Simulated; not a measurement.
# Cs2Zr2Cu2Se6, PBE: a self-consistent calculation at fixed positions

Program: an electronic-structure code (development build), plane waves with its own PAW datasets. The cell is strained, with displaced atoms. It was generated, and needn't be a real material.

## Input

Lengths are in Å, energies in eV and positions fractional. Keys for the starting density, mixing and convergence are left out.

```yaml
crystal:
  lattice:
    - [3.901258, -0.037211, 0.03939]
    - [2.026142, -7.950923, 0.024883]
    - [-0.103091, 0.006692, -10.054319]
  atoms:
    - { symbol: Cs, position: [0.804009, 0.487894, 0.763604] }
    - { symbol: Cs, position: [0.266928, 0.456166, 0.22358] }
    - { symbol: Zr, position: [0.004777, 0.987898, 0.98641] }
    - { symbol: Zr, position: [0.980767, 0.987138, 0.51155] }
    - { symbol: Cu, position: [0.459142, 0.085091, 0.74822] }
    - { symbol: Cu, position: [0.598937, 0.925231, 0.247352] }
    - { symbol: Se, position: [0.391137, 0.229325, 0.957119] }
    - { symbol: Se, position: [0.652437, 0.741082, 0.49264] }
    - { symbol: Se, position: [0.642172, 0.762522, 0.053363] }
    - { symbol: Se, position: [0.338175, 0.241279, 0.566781] }
    - { symbol: Se, position: [0.031669, 0.875908, 0.755564] }
    - { symbol: Se, position: [0.977413, 0.129782, 0.267209] }
kpoints:
  mp_grid: { grid: [5, 3, 2], shift: [0.0, 0.0, 0.5] }
magnetization:
  spin_polarized: false
scf:
  occupations: { method: fermi_dirac }
  lower_state_search: "off"
hamiltonian:
  pseudopotentials: { kind: paw }
  xc: pbe
basis:
  ecutwfc: 420
```

## Result

- Free energy: -65786.1828 eV per cell, -5482.1819 eV per atom (its zero depends on the PAW datasets)
- Energy extrapolated to zero smearing: -65786.1714 eV per cell
- Valence electrons: 176
- k-points at the start of the run: 15
- Spin: not polarised

Electrons near each atom are the smooth valence density's integral over a sphere (radii in Å: Cs 1.40, Zr 1.40, Cu 1.40, Se 1.40). The spheres may overlap, only waves up to 11 Å⁻¹ are summed, and the values aren't ionic charges.

| Atom | Electrons |
|---|---|
| Cs 1 | 6.72 |
| Cs 2 | 6.72 |
| Zr 3 | 9.97 |
| Zr 4 | 9.89 |
| Cu 5 | 18.81 |
| Cu 6 | 18.47 |
| Se 7 | 15.17 |
| Se 8 | 15.02 |
| Se 9 | 15.15 |
| Se 10 | 15.17 |
| Se 11 | 15.26 |
| Se 12 | 15.12 |

Long-wave Fourier components of the smooth valence density, as its integral over the cell times exp(-iG·r), in electrons:

| h k l | d, Å | Re | Im |
|---|---|---|---|
| 0 0 1 | 10.053 | 0.87 | 6.48 |
| 0 1 0 | 7.931 | 62.4 | -2.29 |
| 0 1 -1 | 6.230 | -9.39 | -1.67 |
| 0 1 1 | 6.223 | 10.9 | 1.46 |
| 0 0 2 | 5.026 | -9.44 | -8.18 |
| 0 1 -2 | 4.248 | -24.4 | 5.03 |
| 0 1 2 | 4.244 | -14.7 | 9.68 |
| 0 2 0 | 3.966 | -10.0 | 0.29 |
| 1 1 0 | 3.804 | -38.3 | 7.56 |
| 1 0 0 | 3.771 | -19.4 | 6.45 |
| 0 2 -1 | 3.690 | -3.76 | 6.55 |
| 0 2 1 | 3.688 | 6.91 | 1.19 |
| 1 1 -1 | 3.582 | 15.9 | 5.18 |
| 1 0 -1 | 3.553 | -23.3 | 1.45 |

This state isn't known to be the ground state.
